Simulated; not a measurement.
# GaMn3N, a composed functional: a self-consistent calculation at fixed positions

Program: an electronic-structure code (development build), plane waves with its own PAW datasets. The cell is strained, with displaced atoms. It was generated, and needn't be a real material.

## Input

Lengths are in Å, energies in eV and positions fractional. Keys for the starting density, mixing and convergence are left out.

```yaml
crystal:
  lattice:
    - [4.003341, 0.16917, -0.067231]
    - [0.16917, 3.906472, 0.086812]
    - [-0.067231, 0.086812, 4.056037]
  atoms:
    - { symbol: Ga, position: [0.043945, 0.998607, 0.002659] }
    - { symbol: Mn, position: [0.029569, 0.497254, 0.456486] }
    - { symbol: Mn, position: [0.458102, 0.029276, 0.508951] }
    - { symbol: Mn, position: [0.498002, 0.465337, 0.995147] }
    - { symbol: "N", position: [0.48318, 0.476897, 0.546686] }
kpoints:
  mp_grid: { grid: [3, 3, 3], shift: [0, 0, 0] }
magnetization:
  spin_polarized: false
scf:
  occupations: { method: cold, width: 0.0314 }
hamiltonian:
  pseudopotentials: { kind: paw }
  xc:
    exchange: pbe
    correlation: pbe
    exx: [{ coeff: 0.239, omega: 0.523 }, { coeff: 0.11 }]
basis:
  ecutwfc: 420
```

## Result

The hybrid ran on the mesh above. Its free energy and density were then corrected to a 5×5×5 mesh, by adding the change that a PBE run showed between the two meshes.

- Free energy: -15855.4552 eV per cell, -3171.0910 eV per atom (its zero depends on the PAW datasets)
- Valence electrons: 63
- k-points at the start of the run: 14
- Spin: not polarised

Electrons near each atom are the smooth valence density's integral over a sphere (radii in Å: Ga 1.40, Mn 1.40, N 1.02). The spheres may overlap, only waves up to 11 Å⁻¹ are summed, and the values aren't ionic charges.

| Atom | Electrons |
|---|---|
| Ga 1 | 12.05 |
| Mn 2 | 14.92 |
| Mn 3 | 15.15 |
| Mn 4 | 14.94 |
| N 5 | 5.19 |

Long-wave Fourier components of the smooth valence density, as the integral over the cell of the density times exp(-iG·r), in electrons:

| h k l | d, Å | Re | Im |
|---|---|---|---|
| 0 0 1 | 4.051 | -4.95 | -1.28 |
| 1 0 0 | 3.990 | -5.72 | -8.83 |
| 0 1 0 | 3.893 | -5.35 | -5.49 |
| 1 1 0 | 2.915 | 1.41 | 1.75 |
| 1 0 -1 | 2.896 | 1.90 | 6.98 |
| 0 1 1 | 2.873 | 2.00 | 2.32 |
| 1 0 1 | 2.793 | 1.26 | -2.36 |
| 0 1 -1 | 2.745 | 1.47 | -1.47 |
| 1 -1 0 | 2.673 | 2.39 | -6.72 |
| 1 1 1 | 2.375 | 30.8 | 1.26 |
| 1 1 -1 | 2.358 | 30.3 | -4.18 |
| 1 -1 -1 | 2.291 | 28.1 | -4.46 |
| 1 -1 1 | 2.176 | 28.3 | 0.85 |
| 0 0 2 | 2.026 | 30.3 | 2.16 |

This state isn't known to be the ground state. Spin polarisation was switched off, and a magnetic state may lie much lower.
